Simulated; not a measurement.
# WBa2ZnO6, PBE: a self-consistent calculation at fixed positions

Program: an electronic-structure code (development build), plane waves with its own PAW datasets. The cell is a slab in vacuum. It was generated, and needn't be a real material.

## Input

Lengths are in Å, energies in eV and positions fractional. Keys for the starting density, mixing and convergence are left out.

```yaml
crystal:
  lattice:
    - [5.6669, 0.0, 0.0]
    - [-2.794197, 5.009132, 0.0]
    - [0.0, 0.0, 20.97000052]
  atoms:
    - { symbol: W, position: [0.956325, 0.01784, 0.41421145] }
    - { symbol: Ba, position: [0.626031, 0.341311, 0.46919295] }
    - { symbol: Ba, position: [0.936096, 0.015468, 0.5760629] }
    - { symbol: Zn, position: [0.329015, 0.715944, 0.52140354] }
    - { symbol: O, position: [0.152102, 0.917566, 0.46759354] }
    - { symbol: O, position: [0.934523, 0.53247, 0.58495534] }
    - { symbol: O, position: [0.462804, 0.523175, 0.58336643] }
    - { symbol: O, position: [0.66745, 0.884854, 0.46550001] }
    - { symbol: O, position: [0.122847, 0.335209, 0.46709458] }
    - { symbol: O, position: [0.478945, 0.062308, 0.58578855] }
kpoints:
  mp_grid: { grid: [4, 4, 1], shift: [0.5, 0.0, 0.0] }
magnetization:
  spin_polarized: false
scf:
  occupations: { method: fermi_dirac }
hamiltonian:
  pseudopotentials: { kind: paw }
  xc: pbe
basis:
  ecutwfc: 420
```

## Result

- Free energy: -29002.3632 eV per cell, -2900.2363 eV per atom (its zero depends on the PAW datasets)
- Energy extrapolated to zero smearing: -29002.1737 eV per cell
- Valence electrons: 82
- k-points at the start of the run: 8
- Spin: not polarised

Electrons near each atom are the smooth valence density's integral over a sphere (radii in Å: W 1.40, Ba 1.40, Zn 1.40, O 0.95). The spheres may overlap, only waves up to 11 Å⁻¹ are summed, and the values aren't ionic charges.

| Atom | Electrons |
|---|---|
| W 1 | 13.07 |
| Ba 2 | 7.40 |
| Ba 3 | 7.39 |
| Zn 4 | 11.34 |
| O 5 | 5.71 |
| O 6 | 5.33 |
| O 7 | 5.38 |
| O 8 | 5.78 |
| O 9 | 5.63 |
| O 10 | 5.37 |

Long-wave Fourier components of the smooth valence density, as its integral over the cell times exp(-iG·r), in electrons:

| h k l | d, Å | Re | Im |
|---|---|---|---|
| 0 0 1 | 20.970 | -74.7 | 2.65 |
| 0 0 2 | 10.485 | 55.4 | -4.10 |
| 0 0 3 | 6.990 | -30.6 | 3.30 |
| 0 0 4 | 5.242 | 7.81 | 0.07 |
| 0 1 0 | 5.009 | 11.5 | 4.23 |
| 1 0 0 | 4.949 | 5.30 | -2.49 |
| 1 -1 0 | 4.916 | 4.90 | 8.75 |
| 0 1 1 | 4.872 | -12.0 | -10.8 |
| 0 1 -1 | 4.872 | -7.68 | 1.81 |
| 1 0 1 | 4.817 | -2.34 | -3.02 |
| 1 0 -1 | 4.817 | -5.55 | 9.45 |
| 1 -1 1 | 4.786 | -1.63 | -14.4 |
| 1 -1 -1 | 4.786 | -5.27 | -2.26 |
| 0 1 2 | 4.520 | 9.73 | 15.8 |

This state isn't known to be the ground state.
